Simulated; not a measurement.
# O6SnV2, PBEsol: a self-consistent calculation at fixed positions

Program: an electronic-structure code (development build), plane waves with its own PAW datasets. The cell is a known structure type with other elements put in, at an estimated volume. It was generated, and needn't be a real material.

## Input

Lengths are in Å, energies in eV and positions fractional. Keys for the starting density, mixing and convergence are left out.

```yaml
crystal:
  lattice:
    - [0.0, 3.577403, 0.0]
    - [4.691832, -1.788701, 0.0]
    - [2.621641, 0.0, -6.488795]
  atoms:
    - { symbol: O, position: [0.306, 0.612, 0.5623] }
    - { symbol: O, position: [0.694, 0.388, 0.4377] }
    - { symbol: Sn, position: [0.0, 0.0, 0.0] }
    - { symbol: V, position: [0.188, 0.376, 0.3603] }
    - { symbol: V, position: [0.812, 0.624, 0.6397] }
    - { symbol: O, position: [0.331, 0.662, 0.1265] }
    - { symbol: O, position: [0.669, 0.338, 0.8735] }
    - { symbol: O, position: [0.027, 0.054, 0.3024] }
    - { symbol: O, position: [0.973, 0.946, 0.6976] }
kpoints:
  mp_grid: { grid: [5, 4, 3], shift: [0.5, 0.5, 0.0] }
magnetization:
  spin_polarized: false
scf:
  occupations: { method: fermi_dirac }
  lower_state_search: "off"
hamiltonian:
  pseudopotentials: { kind: paw }
  xc: pbesol
basis:
  ecutwfc: 420
```

## Result

- Free energy: -15089.1115 eV per cell, -1676.5679 eV per atom (its zero depends on the PAW datasets)
- Energy extrapolated to zero smearing: -15089.1012 eV per cell
- Valence electrons: 76
- k-points at the start of the run: 30
- Spin: not polarised

Electrons near each atom are the smooth valence density's integral over a sphere (radii in Å: O 0.95, Sn 1.40, V 1.40). The spheres may overlap, only waves up to 11 Å⁻¹ are summed, and the values aren't ionic charges.

| Atom | Electrons |
|---|---|
| O 1 | 5.74 |
| O 2 | 5.74 |
| Sn 3 | 12.15 |
| V 4 | 14.21 |
| V 5 | 14.21 |
| O 6 | 5.71 |
| O 7 | 5.71 |
| O 8 | 5.68 |
| O 9 | 5.68 |

Long-wave Fourier components of the smooth valence density, as its integral over the cell times exp(-iG·r), in electrons:

| h k l | d, Å | Re | Im |
|---|---|---|---|
| 0 0 1 | 6.489 | -8.82 | 0.00 |
| 0 1 1 | 4.470 | 9.44 | 0.00 |
| 0 1 0 | 4.350 | -7.57 | 0.00 |
| 1 0 0 | 3.309 | 16.7 | 0.00 |
| 1 -1 0 | 3.309 | 16.7 | 0.00 |
| 0 1 2 | 3.248 | 24.9 | 0.00 |
| 0 0 2 | 3.244 | 4.41 | 0.00 |
| 1 0 1 | 3.134 | -14.6 | 0.00 |
| 1 -1 -1 | 3.134 | -14.6 | 0.00 |
| 0 1 -1 | 3.114 | 24.8 | 0.00 |
| 1 0 -1 | 2.791 | 15.7 | 0.00 |
| 1 -1 1 | 2.791 | 15.7 | 0.00 |
| 1 0 2 | 2.502 | -0.23 | 0.00 |
| 1 -1 -2 | 2.502 | -0.23 | 0.00 |

This state isn't known to be the ground state.
